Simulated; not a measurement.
# LiBa2IrO6, PBE: a self-consistent calculation at fixed positions

Program: an electronic-structure code (development build), plane waves with its own PAW datasets. The cell is a known structure type with other elements put in, at an estimated volume. It was generated, and needn't be a real material.

## Input

Lengths are in Å, energies in eV and positions fractional. Keys for the starting density, mixing and convergence are left out.

```yaml
crystal:
  lattice:
    - [0.0, 4.080871, 4.080871]
    - [4.080871, 0.0, 4.080871]
    - [4.080871, 4.080871, 0.0]
  atoms:
    - { symbol: Li, position: [0.5, 0.5, 0.5] }
    - { symbol: Ba, position: [0.25, 0.25, 0.25] }
    - { symbol: Ba, position: [0.75, 0.75, 0.75] }
    - { symbol: Ir, position: [0.0, 0.0, 0.0] }
    - { symbol: O, position: [0.767, 0.233, 0.233] }
    - { symbol: O, position: [0.233, 0.767, 0.233] }
    - { symbol: O, position: [0.233, 0.767, 0.767] }
    - { symbol: O, position: [0.767, 0.233, 0.767] }
    - { symbol: O, position: [0.233, 0.233, 0.767] }
    - { symbol: O, position: [0.767, 0.767, 0.233] }
kpoints:
  mp_grid: { grid: [4, 4, 4], shift: [0.0, 0.0, 0.0] }
magnetization:
  spin_polarized: false
scf:
  occupations: { method: gaussian, width: 0.2204 }
  lower_state_search: "off"
hamiltonian:
  pseudopotentials: { kind: paw }
  xc: pbe
basis:
  ecutwfc: 420
```

## Result

- Free energy: -27447.3951 eV per cell, -2744.7395 eV per atom (its zero depends on the PAW datasets)
- Energy extrapolated to zero smearing: -27447.3069 eV per cell
- Valence electrons: 76
- k-points at the start of the run: 8
- Spin: not polarised

Electrons near each atom are the smooth valence density's integral over a sphere (radii in Å: Li 1.40, Ba 1.40, Ir 1.40, O 0.95). The spheres may overlap, only waves up to 11 Å⁻¹ are summed, and the values aren't ionic charges.

| Atom | Electrons |
|---|---|
| Li 1 | 2.98 |
| Ba 2 | 7.38 |
| Ba 3 | 7.38 |
| Ir 4 | 17.14 |
| O 5 | 5.67 |
| O 6 | 5.67 |
| O 7 | 5.67 |
| O 8 | 5.67 |
| O 9 | 5.67 |
| O 10 | 5.67 |

Long-wave Fourier components of the smooth valence density, as its integral over the cell times exp(-iG·r), in electrons:

| h k l | d, Å | Re | Im |
|---|---|---|---|
| 0 0 1 | 4.712 | 14.2 | 0.00 |
| 0 1 0 | 4.712 | 14.2 | 0.00 |
| 1 0 0 | 4.712 | 14.2 | 0.00 |
| 1 1 1 | 4.712 | 14.2 | 0.00 |
| 0 1 1 | 4.081 | 14.2 | 0.00 |
| 1 0 1 | 4.081 | 14.2 | 0.00 |
| 1 1 0 | 4.081 | 14.2 | 0.00 |
| 0 1 -1 | 2.886 | 9.06 | 0.00 |
| 1 0 -1 | 2.886 | 9.06 | 0.00 |
| 1 1 2 | 2.886 | 9.06 | 0.00 |
| 1 2 1 | 2.886 | 9.06 | 0.00 |
| 1 -1 0 | 2.886 | 9.06 | 0.00 |
| 2 1 1 | 2.886 | 9.06 | 0.00 |
| 1 1 -1 | 2.461 | 5.29 | 0.00 |

This state isn't known to be the ground state.
